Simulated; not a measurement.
# ZrB2Co3, a composed functional: a self-consistent calculation at fixed positions

Program: an electronic-structure code (development build), plane waves with its own PAW datasets. The cell is a known structure type with other elements put in, at an estimated volume. It was generated, and needn't be a real material.

## Input

Lengths are in Å, energies in eV and positions fractional. Keys for the starting density, mixing and convergence are left out.

```yaml
crystal:
  lattice:
    - [4.789999, 0.0, 0.0]
    - [-2.394999, 4.148261, 0.0]
    - [0.0, 0.0, 2.931568]
  atoms:
    - { symbol: Zr, position: [0.0, 0.0, 0.0] }
    - { symbol: B, position: [0.3333, 0.6667, 0.0] }
    - { symbol: B, position: [0.6666, 0.3333, 0.0] }
    - { symbol: Co, position: [0.5, 0.0, 0.5] }
    - { symbol: Co, position: [0.5, 0.5, 0.5] }
    - { symbol: Co, position: [0.0, 0.5, 0.5] }
kpoints:
  mp_grid: { grid: [3, 3, 4], shift: [0, 0, 0] }
magnetization:
  spin_polarized: false
scf:
  occupations: { method: methfessel_paxton, width: 0.0295 }
hamiltonian:
  pseudopotentials: { kind: paw }
  xc:
    exchange: pbe
    correlation: pbe
    exx: [{ coeff: 0.372, omega: 0.453 }, { coeff: 0.079 }]
basis:
  ecutwfc: 420
```

## Result

The hybrid ran on the mesh above. Its free energy and density were then corrected to a 4×4×6 mesh, by adding the change that a PBE run showed between the two meshes.

- Free energy: -19870.2825 eV per cell, -3311.7137 eV per atom (its zero depends on the PAW datasets)
- Valence electrons: 69
- k-points at the start of the run: 12
- Spin: not polarised

Electrons near each atom are the smooth valence density's integral over a sphere (radii in Å: Zr 1.40, B 1.15, Co 1.39). The spheres may overlap, only waves up to 11 Å⁻¹ are summed, and the values aren't ionic charges.

| Atom | Electrons |
|---|---|
| Zr 1 | 10.12 |
| B 2 | 3.29 |
| B 3 | 3.29 |
| Co 4 | 17.85 |
| Co 5 | 17.84 |
| Co 6 | 17.84 |

Long-wave Fourier components of the smooth valence density, as its integral over the cell times exp(-iG·r), in electrons:

| h k l | d, Å | Re | Im |
|---|---|---|---|
| 0 1 0 | 4.148 | -8.46 | 0.00 |
| 1 0 0 | 4.148 | -8.46 | 0.00 |
| 1 -1 0 | 4.148 | -8.46 | 0.00 |
| 0 0 1 | 2.932 | -29.3 | 0.00 |
| 1 1 0 | 2.395 | -5.11 | 0.00 |
| 1 -2 0 | 2.395 | -5.11 | 0.00 |
| 2 -1 0 | 2.395 | -5.10 | 0.00 |
| 0 1 1 | 2.394 | 14.4 | 0.00 |
| 0 1 -1 | 2.394 | 14.4 | 0.00 |
| 1 0 1 | 2.394 | 14.4 | 0.00 |
| 1 0 -1 | 2.394 | 14.4 | 0.00 |
| 1 -1 1 | 2.394 | 14.4 | 0.00 |
| 1 -1 -1 | 2.394 | 14.4 | 0.00 |
| 0 2 0 | 2.074 | 32.4 | 0.00 |

This state isn't known to be the ground state.
